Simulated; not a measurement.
# Pt2H8K4, r2SCAN: a self-consistent calculation at fixed positions

Program: an electronic-structure code (development build), plane waves with its own PAW datasets. The cell matches entry 1529695 of the Crystallography Open Database, at 1.022 times its volume per atom.

## Input

Lengths are in Å, energies in eV and positions fractional. Keys for the starting density, mixing and convergence are left out.

```yaml
crystal:
  lattice:
    - [5.622926, 0.0, 0.0]
    - [0.0, 5.622926, 0.0]
    - [0.0, 0.0, 8.144278]
  atoms:
    - { symbol: Pt, position: [0.0, 0.0, 0.0] }
    - { symbol: Pt, position: [0.5, 0.5, 0.5] }
    - { symbol: H, position: [0.201, 0.201, 0.0] }
    - { symbol: H, position: [0.299, 0.701, 0.5] }
    - { symbol: H, position: [0.799, 0.799, 0.0] }
    - { symbol: H, position: [0.701, 0.299, 0.5] }
    - { symbol: H, position: [0.0, 0.0, 0.195] }
    - { symbol: H, position: [0.5, 0.5, 0.695] }
    - { symbol: H, position: [0.5, 0.5, 0.305] }
    - { symbol: H, position: [0.0, 0.0, 0.805] }
    - { symbol: K, position: [0.0, 0.5, 0.25] }
    - { symbol: K, position: [0.0, 0.5, 0.75] }
    - { symbol: K, position: [0.5, 0.0, 0.25] }
    - { symbol: K, position: [0.5, 0.0, 0.75] }
kpoints:
  mp_grid: { grid: [3, 3, 3], shift: [0.5, 0.5, 0.5] }
magnetization:
  spin_polarized: false
scf:
  occupations: { method: fermi_dirac, width: 0.1283 }
  lower_state_search: "off"
hamiltonian:
  pseudopotentials: { kind: paw }
  xc: r2scan
basis:
  ecutwfc: 500
```

## Result

- Free energy: -31377.7098 eV per cell, -2241.2650 eV per atom (its zero depends on the PAW datasets)
- Energy extrapolated to zero smearing: -31377.7098 eV per cell
- Valence electrons: 80
- k-points at the start of the run: 6
- Spin: not polarised

Electrons near each atom are the smooth valence density's integral over a sphere (radii in Å: Pt 1.40, H 0.66, K 1.40). The spheres may overlap, only waves up to 11 Å⁻¹ are summed, and the values aren't ionic charges.

| Atom | Electrons |
|---|---|
| Pt 1 | 17.55 |
| Pt 2 | 17.55 |
| H 3 | 0.74 |
| H 4 | 0.74 |
| H 5 | 0.74 |
| H 6 | 0.74 |
| H 7 | 0.75 |
| H 8 | 0.75 |
| H 9 | 0.75 |
| H 10 | 0.75 |
| K 11 | 7.83 |
| K 12 | 7.83 |
| K 13 | 7.83 |
| K 14 | 7.83 |

Long-wave Fourier components of the smooth valence density, as its integral over the cell times exp(-iG·r), in electrons:

| h k l | d, Å | Re | Im |
|---|---|---|---|
| 0 1 1 | 4.627 | 31.4 | 0.00 |
| 0 1 -1 | 4.627 | 31.4 | 0.00 |
| 1 0 1 | 4.627 | 31.4 | 0.00 |
| 1 0 -1 | 4.627 | 31.4 | 0.00 |
| 0 0 2 | 4.072 | 2.72 | 0.00 |
| 1 1 0 | 3.976 | 5.77 | 0.00 |
| 1 -1 0 | 3.976 | 5.77 | 0.00 |
| 1 1 1 | 3.573 | -3.05 | 0.00 |
| 1 1 -1 | 3.573 | -3.05 | 0.00 |
| 1 -1 1 | 3.573 | 3.05 | 0.00 |
| 1 -1 -1 | 3.573 | 3.05 | 0.00 |
| 1 1 2 | 2.845 | 37.8 | 0.00 |
| 1 1 -2 | 2.845 | 37.8 | 0.00 |
| 1 -1 2 | 2.845 | 37.8 | 0.00 |

This state isn't known to be the ground state.
